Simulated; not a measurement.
# Pt4Lu4Sn4, r2SCAN: a self-consistent calculation at fixed positions

Program: an electronic-structure code (development build), plane waves with its own PAW datasets. The cell is a known structure type with other elements put in, at an estimated volume. It was generated, and needn't be a real material.

## Input

Lengths are in Å, energies in eV and positions fractional. Keys for the starting density, mixing and convergence are left out.

```yaml
crystal:
  lattice:
    - [7.369126, 0.0, 0.0]
    - [0.0, 4.399716, 0.0]
    - [0.0, 0.0, 8.483333]
  atoms:
    - { symbol: Pt, position: [0.14473, 0.25, 0.06331] }
    - { symbol: Pt, position: [0.35527, 0.75, 0.56331] }
    - { symbol: Pt, position: [0.64473, 0.25, 0.43669] }
    - { symbol: Pt, position: [0.85527, 0.75, 0.93669] }
    - { symbol: Lu, position: [0.02709, 0.25, 0.68275] }
    - { symbol: Lu, position: [0.47291, 0.75, 0.18275] }
    - { symbol: Lu, position: [0.52709, 0.25, 0.81725] }
    - { symbol: Lu, position: [0.97291, 0.75, 0.31725] }
    - { symbol: Sn, position: [0.25502, 0.25, 0.3786] }
    - { symbol: Sn, position: [0.24498, 0.75, 0.8786] }
    - { symbol: Sn, position: [0.75502, 0.25, 0.1214] }
    - { symbol: Sn, position: [0.74498, 0.75, 0.6214] }
kpoints:
  mp_grid: { grid: [3, 4, 2], shift: [0.5, 0.0, 0.5] }
magnetization:
  spin_polarized: false
scf:
  occupations: { method: gaussian, width: 0.059 }
  lower_state_search: "off"
hamiltonian:
  pseudopotentials: { kind: paw }
  xc: r2scan
basis:
  ecutwfc: 500
```

## Result

- Free energy: -133286.5285 eV per cell, -11107.2107 eV per atom (its zero depends on the PAW datasets)
- Energy extrapolated to zero smearing: -133286.5199 eV per cell
- Valence electrons: 228
- k-points at the start of the run: 6
- Spin: not polarised

Electrons near each atom are the smooth valence density's integral over a sphere (radii in Å: Pt 1.40, Lu 1.40, Sn 1.40). The spheres may overlap, only waves up to 11 Å⁻¹ are summed, and the values aren't ionic charges.

| Atom | Electrons |
|---|---|
| Pt 1 | 16.88 |
| Pt 2 | 16.88 |
| Pt 3 | 16.88 |
| Pt 4 | 16.88 |
| Lu 5 | 22.73 |
| Lu 6 | 22.73 |
| Lu 7 | 22.73 |
| Lu 8 | 22.73 |
| Sn 9 | 12.42 |
| Sn 10 | 12.42 |
| Sn 11 | 12.42 |
| Sn 12 | 12.42 |

Long-wave Fourier components of the smooth valence density, as the integral over the cell of the density times exp(-iG·r), in electrons:

| h k l | d, Å | Re | Im |
|---|---|---|---|
| 1 0 1 | 5.563 | 0.71 | 0.00 |
| 1 0 -1 | 5.563 | 0.71 | 0.00 |
| 0 0 2 | 4.242 | -12.6 | 0.00 |
| 0 1 1 | 3.906 | 23.0 | 0.00 |
| 0 1 -1 | 3.906 | -23.0 | 0.00 |
| 2 0 0 | 3.685 | 21.0 | 0.00 |
| 1 0 2 | 3.676 | -0.45 | 0.00 |
| 1 0 -2 | 3.676 | 0.45 | 0.00 |
| 1 1 1 | 3.451 | -4.19 | 0.00 |
| 1 1 -1 | 3.451 | -4.19 | 0.00 |
| 1 -1 1 | 3.451 | 4.19 | 0.00 |
| 1 -1 -1 | 3.451 | 4.19 | 0.00 |
| 2 0 1 | 3.380 | 5.65 | 0.00 |
| 2 0 -1 | 3.380 | -5.65 | 0.00 |

This state isn't known to be the ground state.
